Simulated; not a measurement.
# LiPtGa2, PBE: a self-consistent calculation at fixed positions

Program: an electronic-structure code (development build), plane waves with its own PAW datasets. The cell is strained, with displaced atoms. It was generated, and needn't be a real material.

## Input

Lengths are in Å, energies in eV and positions fractional. Keys for the starting density, mixing and convergence are left out.

```yaml
crystal:
  lattice:
    - [-0.010914, 3.070584, 3.035798]
    - [3.044715, 0.01463, 3.010254]
    - [3.063084, 3.063409, -0.003739]
  atoms:
    - { symbol: Li, position: [0.988123, 0.030053, 0.988088] }
    - { symbol: Pt, position: [0.404492, 0.53359, 0.614565] }
    - { symbol: Ga, position: [0.295173, 0.190804, 0.250051] }
    - { symbol: Ga, position: [0.718974, 0.834524, 0.690224] }
kpoints:
  mp_grid: { grid: [5, 5, 5], shift: [0.0, 0.0, 0.5] }
magnetization:
  spin_polarized: false
scf:
  occupations: { method: fermi_dirac }
  lower_state_search: "off"
hamiltonian:
  pseudopotentials: { kind: paw }
  xc: pbe
basis:
  ecutwfc: 420
```

## Result

- Free energy: -20295.1098 eV per cell, -5073.7775 eV per atom (its zero depends on the PAW datasets)
- Energy extrapolated to zero smearing: -20295.0994 eV per cell
- Valence electrons: 47
- k-points at the start of the run: 63
- Spin: not polarised

Electrons near each atom are the smooth valence density's integral over a sphere (radii in Å: Li 1.40, Pt 1.40, Ga 1.40). The spheres may overlap, only waves up to 11 Å⁻¹ are summed, and the values aren't ionic charges.

| Atom | Electrons |
|---|---|
| Li 1 | 3.18 |
| Pt 2 | 17.35 |
| Ga 3 | 12.46 |
| Ga 4 | 12.31 |

Long-wave Fourier components of the smooth valence density, as its integral over the cell times exp(-iG·r), in electrons:

| h k l | d, Å | Re | Im |
|---|---|---|---|
| 1 0 0 | 3.536 | -12.9 | -6.69 |
| 0 0 1 | 3.525 | -10.9 | 7.71 |
| 1 1 1 | 3.519 | -10.1 | 3.94 |
| 0 1 0 | 3.497 | -1.54 | 1.53 |
| 1 0 1 | 3.060 | -3.62 | -3.44 |
| 0 1 1 | 3.059 | -9.16 | -11.0 |
| 1 1 0 | 3.025 | -5.67 | 6.17 |
| 1 1 2 | 2.166 | 19.1 | -2.56 |
| 1 0 -1 | 2.161 | 17.6 | 3.53 |
| 1 -1 0 | 2.161 | 17.7 | 5.94 |
| 2 1 1 | 2.159 | 22.8 | 2.21 |
| 0 1 -1 | 2.143 | 18.9 | -0.09 |
| 1 2 1 | 2.141 | 20.4 | -4.17 |
| 0 1 2 | 1.848 | 0.96 | 5.07 |

This state isn't known to be the ground state.
